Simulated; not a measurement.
# SmBPd3, PBE: a self-consistent calculation at fixed positions

Program: an electronic-structure code (development build), plane waves with its own PAW datasets. The cell is a slab in vacuum. It was generated, and needn't be a real material.

## Input

Lengths are in Å, energies in eV and positions fractional. Keys for the starting density, mixing and convergence are left out.

```yaml
crystal:
  lattice:
    - [4.16195, 0.0, 0.0]
    - [0.008763, 4.245184, 0.0]
    - [0.0, 0.0, 19.46518931]
  atoms:
    - { symbol: Sm, position: [0.045068, 0.019193, 0.56332302] }
    - { symbol: B, position: [0.519608, 0.556078, 0.45229552] }
    - { symbol: Pd, position: [0.53568, 0.528458, 0.55623867] }
    - { symbol: Pd, position: [0.008331, 0.517128, 0.44212417] }
    - { symbol: Pd, position: [0.523843, 0.985755, 0.43667698] }
kpoints:
  mp_grid: { grid: [4, 4, 1], shift: [0.5, 0.5, 0.0] }
magnetization:
  spin_polarized: false
scf:
  occupations: { method: fermi_dirac, width: 0.0728 }
  lower_state_search: "off"
hamiltonian:
  pseudopotentials: { kind: paw }
  xc: pbe
efield:
  axis: 3
  dipole_correction: true
  amplitude: -0.266
basis:
  ecutwfc: 420
```

## Result

- Free energy: -29314.2153 eV per cell, -5862.8431 eV per atom (its zero depends on the PAW datasets)
- Energy extrapolated to zero smearing: -29313.9598 eV per cell
- Valence electrons: 73
- k-points at the start of the run: 8
- Spin: not polarised

Electrons near each atom are the smooth valence density's integral over a sphere (radii in Å: Sm 1.40, B 1.15, Pd 1.40). The spheres may overlap, only waves up to 11 Å⁻¹ are summed, and the values aren't ionic charges.

| Atom | Electrons |
|---|---|
| Sm 1 | 13.66 |
| B 2 | 3.34 |
| Pd 3 | 17.41 |
| Pd 4 | 17.37 |
| Pd 5 | 17.40 |

Long-wave Fourier components of the smooth valence density, as its integral over the cell times exp(-iG·r), in electrons:

| h k l | d, Å | Re | Im |
|---|---|---|---|
| 0 0 1 | 19.465 | -67.0 | -1.85 |
| 0 0 2 | 9.733 | 50.6 | 3.49 |
| 0 0 3 | 6.488 | -28.1 | -4.61 |
| 0 0 4 | 4.866 | 4.48 | 4.94 |
| 0 1 0 | 4.245 | -4.88 | 4.79 |
| 1 0 0 | 4.162 | -5.03 | 1.68 |
| 0 1 1 | 4.148 | 5.77 | -5.03 |
| 0 1 -1 | 4.148 | 4.01 | -3.86 |
| 1 0 1 | 4.070 | 5.38 | -1.41 |
| 1 0 -1 | 4.070 | 3.97 | -1.75 |
| 0 0 5 | 3.893 | 15.7 | -4.40 |
| 0 1 2 | 3.891 | -6.43 | 4.57 |
| 0 1 -2 | 3.891 | -3.30 | 2.41 |
| 1 0 2 | 3.827 | -4.91 | 1.26 |

This state isn't known to be the ground state.
